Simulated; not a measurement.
# TaAl3, r2SCAN: a self-consistent calculation at fixed positions

Program: an electronic-structure code (development build), plane waves with its own PAW datasets. The cell is a slab in vacuum. It was generated, and needn't be a real material.

## Input

Lengths are in Å, energies in eV and positions fractional. Keys for the starting density, mixing and convergence are left out.

```yaml
crystal:
  lattice:
    - [5.11381, 0.0, 0.0]
    - [1.431008, 3.587299, 0.0]
    - [0.0, 0.0, 19.74737906]
  atoms:
    - { symbol: Ta, position: [0.82737, 0.551631, 0.52439588] }
    - { symbol: Al, position: [0.029021, 0.114389, 0.43043687] }
    - { symbol: Al, position: [0.149002, 0.888499, 0.56956313] }
    - { symbol: Al, position: [0.409361, 0.201098, 0.46908699] }
kpoints:
  mp_grid: { grid: [4, 5, 1], shift: [0.5, 0.5, 0.0] }
magnetization:
  spin_polarized: false
scf:
  occupations: { method: fermi_dirac, width: 0.0391 }
  lower_state_search: "off"
hamiltonian:
  pseudopotentials: { kind: paw }
  xc: r2scan
efield:
  axis: 3
  dipole_correction: true
basis:
  ecutwfc: 500
```

## Result

- Free energy: -11559.9584 eV per cell, -2889.9896 eV per atom (its zero depends on the PAW datasets)
- Energy extrapolated to zero smearing: -11559.9426 eV per cell
- Valence electrons: 22
- k-points at the start of the run: 10
- Spin: not polarised

Electrons near each atom are the smooth valence density's integral over a sphere (radii in Å: Ta 1.40, Al 1.40). The spheres may overlap, only waves up to 11 Å⁻¹ are summed, and the values aren't ionic charges.

| Atom | Electrons |
|---|---|
| Ta 1 | 11.10 |
| Al 2 | 2.15 |
| Al 3 | 2.02 |
| Al 4 | 2.05 |

Long-wave Fourier components of the smooth valence density, as its integral over the cell times exp(-iG·r), in electrons:

| h k l | d, Å | Re | Im |
|---|---|---|---|
| 0 0 1 | 19.747 | -20.7 | 1.40 |
| 0 0 2 | 9.874 | 17.3 | -2.68 |
| 0 0 3 | 6.582 | -12.9 | 3.74 |
| 0 0 4 | 4.937 | 8.86 | -4.51 |
| 1 0 0 | 4.750 | 5.68 | 6.13 |
| 1 0 1 | 4.618 | -6.40 | -5.37 |
| 1 0 -1 | 4.618 | -4.29 | -6.89 |
| 1 0 2 | 4.280 | 6.51 | 4.65 |
| 1 0 -2 | 4.280 | 2.42 | 7.49 |
| 0 0 5 | 3.950 | -5.73 | 4.97 |
| 1 0 3 | 3.852 | -6.27 | -3.88 |
| 1 0 -3 | 3.852 | -0.47 | -7.72 |
| 0 1 0 | 3.587 | -5.82 | 1.48 |
| 1 1 0 | 3.568 | -5.14 | -5.72 |

This state isn't known to be the ground state.
